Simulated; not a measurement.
# F8Cd2Mo2, a composed functional: a self-consistent calculation at fixed positions

Program: an electronic-structure code (development build), plane waves with its own PAW datasets. The cell is a known structure type with other elements put in, at an estimated volume. It was generated, and needn't be a real material.

## Input

Lengths are in Å, energies in eV and positions fractional. Keys for the starting density, mixing and convergence are left out.

```yaml
crystal:
  lattice:
    - [0.0, 5.402167, 0.0]
    - [5.402167, 0.0, 0.0]
    - [2.701083, 2.701083, -5.846252]
  atoms:
    - { symbol: F, position: [0.235, 0.345, 0.81] }
    - { symbol: F, position: [0.095, 0.205, 0.31] }
    - { symbol: F, position: [0.955, 0.845, 0.81] }
    - { symbol: F, position: [0.595, 0.485, 0.31] }
    - { symbol: F, position: [0.515, 0.905, 0.69] }
    - { symbol: F, position: [0.655, 0.045, 0.19] }
    - { symbol: F, position: [0.795, 0.405, 0.69] }
    - { symbol: F, position: [0.155, 0.765, 0.19] }
    - { symbol: Cd, position: [0.5, 0.5, 0.0] }
    - { symbol: Cd, position: [0.25, 0.75, 0.5] }
    - { symbol: Mo, position: [0.0, 0.0, 0.0] }
    - { symbol: Mo, position: [0.75, 0.25, 0.5] }
kpoints:
  mp_grid: { grid: [4, 4, 3], shift: [0.0, 0.0, 0.5] }
magnetization:
  spin_polarized: false
scf:
  occupations: { method: fermi_dirac, width: 0.0303 }
  lower_state_search: "off"
hamiltonian:
  pseudopotentials: { kind: paw }
  xc: { exchange: r2scan, correlation: pbe }
basis:
  ecutwfc: 500
```

## Result

- Free energy: -32943.8653 eV per cell, -2745.3221 eV per atom (its zero depends on the PAW datasets)
- Energy extrapolated to zero smearing: -32943.8398 eV per cell
- Valence electrons: 124
- k-points at the start of the run: 26
- Spin: not polarised

Electrons near each atom are the smooth valence density's integral over a sphere (radii in Å: F 0.96, Cd 1.40, Mo 1.40). The spheres may overlap, only waves up to 11 Å⁻¹ are summed, and the values aren't ionic charges.

| Atom | Electrons |
|---|---|
| F 1 | 6.79 |
| F 2 | 6.79 |
| F 3 | 6.80 |
| F 4 | 6.79 |
| F 5 | 6.79 |
| F 6 | 6.79 |
| F 7 | 6.80 |
| F 8 | 6.79 |
| Cd 9 | 18.48 |
| Cd 10 | 18.48 |
| Mo 11 | 13.28 |
| Mo 12 | 13.28 |

Long-wave Fourier components of the smooth valence density, as its integral over the cell times exp(-iG·r), in electrons:

| h k l | d, Å | Re | Im |
|---|---|---|---|
| 0 1 0 | 4.904 | -3.91 | 3.91 |
| 0 1 1 | 4.904 | -3.91 | -3.91 |
| 1 0 0 | 4.904 | -3.91 | -3.91 |
| 1 0 1 | 4.904 | -3.91 | 3.91 |
| 1 1 0 | 3.198 | 44.3 | 0.00 |
| 1 1 2 | 3.198 | 44.3 | 0.00 |
| 1 -1 1 | 3.198 | 44.3 | 0.00 |
| 1 -1 -1 | 3.198 | 44.3 | 0.00 |
| 0 1 2 | 3.161 | -0.35 | 0.35 |
| 0 1 -1 | 3.161 | -0.35 | -0.35 |
| 1 0 2 | 3.161 | -0.35 | -0.35 |
| 1 0 -1 | 3.161 | -0.35 | 0.35 |
| 0 0 2 | 2.923 | 10.1 | 0.00 |
| 0 2 1 | 2.701 | 14.5 | 0.00 |

This state isn't known to be the ground state.
